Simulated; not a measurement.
# Y4Te4, PBE: a self-consistent calculation at fixed positions

Program: an electronic-structure code (development build), plane waves with its own PAW datasets. The cell is strained, with displaced atoms. It was generated, and needn't be a real material.

## Input

Lengths are in Å, energies in eV and positions fractional. Keys for the starting density, mixing and convergence are left out.

```yaml
crystal:
  lattice:
    - [-3.010126, -0.023676, 3.04762]
    - [3.008508, -5.926711, 3.093355]
    - [3.049953, 5.920803, 3.040094]
  atoms:
    - { symbol: "Y", position: [0.955333, 0.226706, 0.782312] }
    - { symbol: "Y", position: [0.036464, 0.744446, 0.284398] }
    - { symbol: "Y", position: [0.525288, 0.221465, 0.206064] }
    - { symbol: "Y", position: [0.634579, 0.654615, 0.77079] }
    - { symbol: Te, position: [0.970349, 0.965432, 0.978479] }
    - { symbol: Te, position: [0.034434, 0.449381, 0.46079] }
    - { symbol: Te, position: [0.51851, 0.036956, 0.578991] }
    - { symbol: Te, position: [0.457287, 0.505003, 0.020492] }
kpoints:
  mp_grid: { grid: [4, 3, 3], shift: [0.5, 0.5, 0.0] }
magnetization:
  spin_polarized: false
scf:
  occupations: { method: fermi_dirac }
  lower_state_search: "off"
hamiltonian:
  pseudopotentials: { kind: paw }
  xc: pbe
basis:
  ecutwfc: 420
```

## Result

- Free energy: -43320.9126 eV per cell, -5415.1141 eV per atom (its zero depends on the PAW datasets)
- Energy extrapolated to zero smearing: -43320.8323 eV per cell
- Valence electrons: 108
- k-points at the start of the run: 18
- Spin: not polarised

Electrons near each atom are the smooth valence density's integral over a sphere (radii in Å: Y 1.40, Te 1.40). The spheres may overlap, only waves up to 11 Å⁻¹ are summed, and the values aren't ionic charges.

| Atom | Electrons |
|---|---|
| Y 1 | 9.22 |
| Y 2 | 8.92 |
| Y 3 | 9.02 |
| Y 4 | 9.16 |
| Te 5 | 14.42 |
| Te 6 | 14.35 |
| Te 7 | 14.35 |
| Te 8 | 14.50 |

Long-wave Fourier components of the smooth valence density, as its integral over the cell times exp(-iG·r), in electrons:

| h k l | d, Å | Re | Im |
|---|---|---|---|
| 0 1 0 | 6.975 | -2.56 | -5.69 |
| 0 0 1 | 6.966 | 5.57 | 3.78 |
| 0 1 -1 | 5.923 | -1.03 | -3.01 |
| 0 1 1 | 4.310 | 2.01 | 12.4 |
| 1 0 0 | 4.283 | 2.11 | 4.96 |
| 1 1 0 | 3.677 | 1.79 | 10.2 |
| 1 0 1 | 3.654 | -11.9 | -1.15 |
| 1 0 -1 | 3.643 | 5.90 | 5.01 |
| 1 -1 0 | 3.623 | 2.76 | 2.13 |
| 0 2 -1 | 3.592 | -6.64 | -5.85 |
| 0 1 -2 | 3.588 | 4.08 | 7.98 |
| 1 1 -1 | 3.489 | 18.1 | 5.14 |
| 0 2 0 | 3.487 | 18.3 | -4.82 |
| 0 0 2 | 3.483 | 13.3 | -0.35 |

This state isn't known to be the ground state.
